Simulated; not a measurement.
# Se4K4, a composed functional: a self-consistent calculation at fixed positions

Program: an electronic-structure code (development build), plane waves with its own PAW datasets. The cell is a known structure type with other elements put in, then strained and with its atoms displaced. It was generated, and needn't be a real material.

## Input

Lengths are in Å, energies in eV and positions fractional. Keys for the starting density, mixing and convergence are left out.

```yaml
crystal:
  lattice:
    - [5.675326, 0.010429, 0.04614]
    - [-2.828631, 4.814706, -0.081094]
    - [0.100685, -0.146206, 12.111462]
  atoms:
    - { symbol: Se, position: [0.376804, 0.695073, 0.643528] }
    - { symbol: Se, position: [0.625697, 0.321795, 0.149361] }
    - { symbol: Se, position: [0.296015, 0.62455, 0.871859] }
    - { symbol: Se, position: [0.671443, 0.317051, 0.384825] }
    - { symbol: K, position: [0.368466, 0.676498, 0.269346] }
    - { symbol: K, position: [0.650437, 0.35359, 0.745029] }
    - { symbol: K, position: [0.981409, 0.976776, 0.001942] }
    - { symbol: K, position: [0.010448, 0.990153, 0.503641] }
kpoints:
  mp_grid: { grid: [4, 4, 2], shift: [0.0, 0.0, 0.0] }
magnetization:
  spin_polarized: false
scf:
  occupations: { method: fermi_dirac }
  lower_state_search: "off"
hamiltonian:
  pseudopotentials: { kind: paw }
  xc:
    exchange: { pbe: { weight: 1.0, kappa: 0.519, mu: 0.1488 } }
    correlation: pbe
basis:
  ecutwfc: 420
```

## Result

- Free energy: -27790.4658 eV per cell, -3473.8082 eV per atom (its zero depends on the PAW datasets)
- Energy extrapolated to zero smearing: -27790.4505 eV per cell
- Valence electrons: 100
- k-points at the start of the run: 20
- Spin: not polarised

Electrons near each atom are the smooth valence density's integral over a sphere (radii in Å: Se 1.40, K 1.40). The spheres may overlap, only waves up to 11 Å⁻¹ are summed, and the values aren't ionic charges.

| Atom | Electrons |
|---|---|
| Se 1 | 14.76 |
| Se 2 | 14.74 |
| Se 3 | 14.75 |
| Se 4 | 14.75 |
| K 5 | 7.81 |
| K 6 | 7.80 |
| K 7 | 7.79 |
| K 8 | 7.80 |

Long-wave Fourier components of the smooth valence density, as its integral over the cell times exp(-iG·r), in electrons:

| h k l | d, Å | Re | Im |
|---|---|---|---|
| 0 0 1 | 12.108 | -2.63 | 0.72 |
| 0 0 2 | 6.054 | -6.30 | 1.74 |
| 1 0 0 | 4.899 | -24.9 | -0.06 |
| 1 -1 0 | 4.881 | -15.9 | -0.48 |
| 0 1 0 | 4.819 | -19.4 | -0.19 |
| 1 -1 1 | 4.569 | -19.8 | 1.77 |
| 1 0 1 | 4.544 | 24.9 | -2.44 |
| 1 0 -1 | 4.538 | -18.7 | -6.83 |
| 0 1 -1 | 4.515 | 20.6 | 3.85 |
| 1 -1 -1 | 4.486 | 25.6 | 0.66 |
| 0 1 1 | 4.441 | -25.7 | -2.28 |
| 0 0 3 | 4.036 | -0.11 | -0.94 |
| 1 -1 2 | 3.850 | 14.6 | -6.71 |
| 0 1 -2 | 3.815 | 18.9 | 5.21 |

This state isn't known to be the ground state.
